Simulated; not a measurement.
# Mg4O4H4F4, r2SCAN: a self-consistent calculation at fixed positions

Program: an electronic-structure code (development build), plane waves with its own PAW datasets. The cell is a known structure type with other elements put in, at an estimated volume, with no exact symmetry. It was generated, and needn't be a real material.

## Input

Lengths are in Å, energies in eV and positions fractional. Keys for the starting density, mixing and convergence are left out.

```yaml
crystal:
  lattice:
    - [10.10946582, 0.09940735, 0.01823796]
    - [0.03014909, 3.09526409, 0.03190156]
    - [0.00841931, 0.04855352, 4.85170604]
  atoms:
    - { symbol: Mg, position: [0.130205, 0.75213, 0.517167] }
    - { symbol: Mg, position: [0.366289, 0.253317, 0.013449] }
    - { symbol: Mg, position: [0.638216, 0.743411, 0.991193] }
    - { symbol: Mg, position: [0.868095, 0.252569, 0.487328] }
    - { symbol: O, position: [0.453544, 0.742382, 0.776155] }
    - { symbol: O, position: [0.047964, 0.250997, 0.280513] }
    - { symbol: O, position: [0.94885, 0.749881, 0.720723] }
    - { symbol: O, position: [0.548954, 0.247333, 0.221567] }
    - { symbol: H, position: [0.92322, 0.751624, 0.90982] }
    - { symbol: H, position: [0.580803, 0.251085, 0.416176] }
    - { symbol: H, position: [0.423176, 0.748031, 0.585059] }
    - { symbol: H, position: [0.075402, 0.26216, 0.092708] }
    - { symbol: F, position: [0.206483, 0.236659, 0.755618] }
    - { symbol: F, position: [0.294845, 0.750878, 0.253081] }
    - { symbol: F, position: [0.698958, 0.25388, 0.759696] }
    - { symbol: F, position: [0.797441, 0.752063, 0.248764] }
kpoints:
  mp_grid: { grid: [2, 6, 4], shift: [0.5, 0.0, 0.0] }
magnetization:
  spin_polarized: false
scf:
  occupations: { method: fermi_dirac }
  lower_state_search: "off"
hamiltonian:
  pseudopotentials: { kind: paw }
  xc: r2scan
basis:
  ecutwfc: 500
```

## Result

- Free energy: -13302.1932 eV per cell, -831.3871 eV per atom (its zero depends on the PAW datasets)
- Energy extrapolated to zero smearing: -13302.1932 eV per cell
- Valence electrons: 96
- k-points at the start of the run: 24
- Spin: not polarised

Electrons near each atom are the smooth valence density's integral over a sphere (radii in Å: Mg 1.40, O 0.95, H 0.66, F 0.96). The spheres may overlap, only waves up to 11 Å⁻¹ are summed, and the values aren't ionic charges.

| Atom | Electrons |
|---|---|
| Mg 1 | 9.47 |
| Mg 2 | 9.48 |
| Mg 3 | 9.59 |
| Mg 4 | 9.50 |
| O 5 | 5.91 |
| O 6 | 5.95 |
| O 7 | 5.95 |
| O 8 | 5.90 |
| H 9 | 1.09 |
| H 10 | 0.97 |
| H 11 | 1.02 |
| H 12 | 1.09 |
| F 13 | 6.78 |
| F 14 | 6.78 |
| F 15 | 6.79 |
| F 16 | 6.78 |

Long-wave Fourier components of the smooth valence density, as its integral over the cell times exp(-iG·r), in electrons:

| h k l | d, Å | Re | Im |
|---|---|---|---|
| 1 0 0 | 10.108 | 0.15 | 0.33 |
| 2 0 0 | 5.054 | -5.17 | -0.07 |
| 0 0 1 | 4.851 | 0.37 | 0.00 |
| 1 0 1 | 4.379 | -23.1 | 0.28 |
| 1 0 -1 | 4.368 | -23.5 | 0.59 |
| 2 0 1 | 3.505 | 1.70 | -0.28 |
| 2 0 -1 | 3.494 | -4.61 | -0.49 |
| 3 0 0 | 3.369 | 0.93 | 0.49 |
| 0 1 0 | 3.094 | -0.24 | 0.02 |
| 1 1 0 | 2.975 | 0.14 | -0.20 |
| 1 -1 0 | 2.943 | 0.95 | -1.18 |
| 3 0 1 | 2.772 | 20.2 | -0.45 |
| 3 0 -1 | 2.763 | 20.8 | -0.35 |
| 2 1 0 | 2.662 | 3.78 | -0.63 |

This state isn't known to be the ground state.
